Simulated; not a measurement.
# Ca4Cu4Ho3, r2SCAN: a self-consistent calculation at fixed positions

Program: an electronic-structure code (development build), plane waves with its own PAW datasets. The cell is a known structure type with other elements put in, at an estimated volume. It was generated, and needn't be a real material.

## Input

Lengths are in Å, energies in eV and positions fractional. Keys for the starting density, mixing and convergence are left out.

```yaml
crystal:
  lattice:
    - [0.0, 0.0, 4.429584]
    - [0.0, -7.036436, 0.0]
    - [7.356762, 3.518218, -2.214792]
  atoms:
    - { symbol: Ca, position: [0.5, 0.804, 0.0] }
    - { symbol: Ca, position: [0.5, 0.196, 0.0] }
    - { symbol: Cu, position: [0.3316, 0.1416, 0.6632] }
    - { symbol: Cu, position: [0.6684, 0.8584, 0.3368] }
    - { symbol: Cu, position: [0.3316, 0.5216, 0.6632] }
    - { symbol: Cu, position: [0.6684, 0.4784, 0.3368] }
    - { symbol: Ho, position: [0.1293, 0.1293, 0.2586] }
    - { symbol: Ho, position: [0.8707, 0.8707, 0.7414] }
    - { symbol: Ho, position: [0.0, 0.5, 0.0] }
    - { symbol: Ca, position: [0.211, 0.711, 0.422] }
    - { symbol: Ca, position: [0.789, 0.289, 0.578] }
kpoints:
  mp_grid: { grid: [4, 3, 3], shift: [0.0, 0.0, 0.0] }
magnetization:
  spin_polarized: false
scf:
  occupations: { method: fermi_dirac }
hamiltonian:
  pseudopotentials: { kind: paw }
  xc: r2scan
basis:
  ecutwfc: 500
```

## Result

- Free energy: -67791.1827 eV per cell, -6162.8348 eV per atom (its zero depends on the PAW datasets)
- Energy extrapolated to zero smearing: -67790.5154 eV per cell
- Valence electrons: 179
- k-points at the start of the run: 19 (the crystal's symmetry wasn't imposed)
- Spin: not polarised

Electrons near each atom are the smooth valence density's integral over a sphere (radii in Å: Ca 1.40, Cu 1.40, Ho 1.40). The spheres may overlap, only waves up to 11 Å⁻¹ are summed, and the values aren't ionic charges.

| Atom | Electrons |
|---|---|
| Ca 1 | 8.84 |
| Ca 2 | 8.84 |
| Cu 3 | 18.58 |
| Cu 4 | 18.58 |
| Cu 5 | 18.59 |
| Cu 6 | 18.59 |
| Ho 7 | 19.00 |
| Ho 8 | 18.99 |
| Ho 9 | 19.00 |
| Ca 10 | 8.75 |
| Ca 11 | 8.75 |

Long-wave Fourier components of the smooth valence density, as its integral over the cell times exp(-iG·r), in electrons:

| h k l | d, Å | Re | Im |
|---|---|---|---|
| 0 0 1 | 7.357 | -18.4 | 0.00 |
| 0 1 0 | 6.348 | -4.31 | 0.00 |
| 0 1 -1 | 6.348 | -4.31 | 0.00 |
| 1 0 0 | 4.242 | -4.32 | -0.01 |
| 1 0 -1 | 4.242 | -4.32 | -0.01 |
| 0 1 1 | 4.024 | -2.47 | 0.00 |
| 0 1 -2 | 4.024 | -2.47 | 0.00 |
| 1 1 -1 | 3.749 | 21.2 | -0.01 |
| 1 -1 0 | 3.749 | 21.2 | -0.01 |
| 0 0 2 | 3.678 | -24.1 | 0.00 |
| 0 2 -1 | 3.518 | 1.96 | 0.00 |
| 1 1 0 | 3.340 | -20.8 | 0.00 |
| 1 -1 1 | 3.340 | -20.8 | 0.00 |
| 1 1 -2 | 3.340 | -20.8 | 0.00 |

This state isn't known to be the ground state.
